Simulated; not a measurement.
# Rh3Hf, PBE: a self-consistent calculation at fixed positions

Program: an electronic-structure code (development build), plane waves with its own PAW datasets. The cell is a known structure type with other elements put in, at an estimated volume. It was generated, and needn't be a real material.

## Input

Lengths are in Å, energies in eV and positions fractional. Keys for the starting density, mixing and convergence are left out.

```yaml
crystal:
  lattice:
    - [3.905934, 0.0, 0.0]
    - [0.0, 3.905934, 0.0]
    - [0.0, 0.0, 3.905934]
  atoms:
    - { symbol: Rh, position: [0.0, 0.5, 0.5] }
    - { symbol: Rh, position: [0.5, 0.0, 0.5] }
    - { symbol: Rh, position: [0.5, 0.5, 0.0] }
    - { symbol: Hf, position: [0.0, 0.0, 0.0] }
kpoints:
  mp_grid: { grid: [5, 5, 5], shift: [0.0, 0.0, 0.0] }
magnetization:
  spin_polarized: false
scf:
  occupations: { method: cold, width: 0.1732 }
  lower_state_search: "off"
hamiltonian:
  pseudopotentials: { kind: paw }
  xc: pbe
basis:
  ecutwfc: 420
```

## Result

- Free energy: -34932.8980 eV per cell, -8733.2245 eV per atom (its zero depends on the PAW datasets)
- Energy extrapolated to zero smearing: -34932.8960 eV per cell
- Valence electrons: 77
- k-points at the start of the run: 10
- Spin: not polarised

Electrons near each atom are the smooth valence density's integral over a sphere (radii in Å: Rh 1.40, Hf 1.40). The spheres may overlap, only waves up to 11 Å⁻¹ are summed, and the values aren't ionic charges.

| Atom | Electrons |
|---|---|
| Rh 1 | 16.46 |
| Rh 2 | 16.46 |
| Rh 3 | 16.46 |
| Hf 4 | 24.26 |

Long-wave Fourier components of the smooth valence density, as its integral over the cell times exp(-iG·r), in electrons:

| h k l | d, Å | Re | Im |
|---|---|---|---|
| 0 0 1 | 3.906 | 7.30 | 0.00 |
| 0 1 0 | 3.906 | 7.30 | 0.00 |
| 1 0 0 | 3.906 | 7.30 | 0.00 |
| 0 1 1 | 2.762 | 6.49 | 0.00 |
| 0 1 -1 | 2.762 | 6.49 | 0.00 |
| 1 0 1 | 2.762 | 6.49 | 0.00 |
| 1 0 -1 | 2.762 | 6.49 | 0.00 |
| 1 1 0 | 2.762 | 6.49 | 0.00 |
| 1 -1 0 | 2.762 | 6.49 | 0.00 |
| 1 1 1 | 2.255 | 37.4 | 0.00 |
| 1 1 -1 | 2.255 | 37.4 | 0.00 |
| 1 -1 1 | 2.255 | 37.4 | 0.00 |
| 1 -1 -1 | 2.255 | 37.4 | 0.00 |
| 0 0 2 | 1.953 | 31.0 | 0.00 |

This state isn't known to be the ground state.
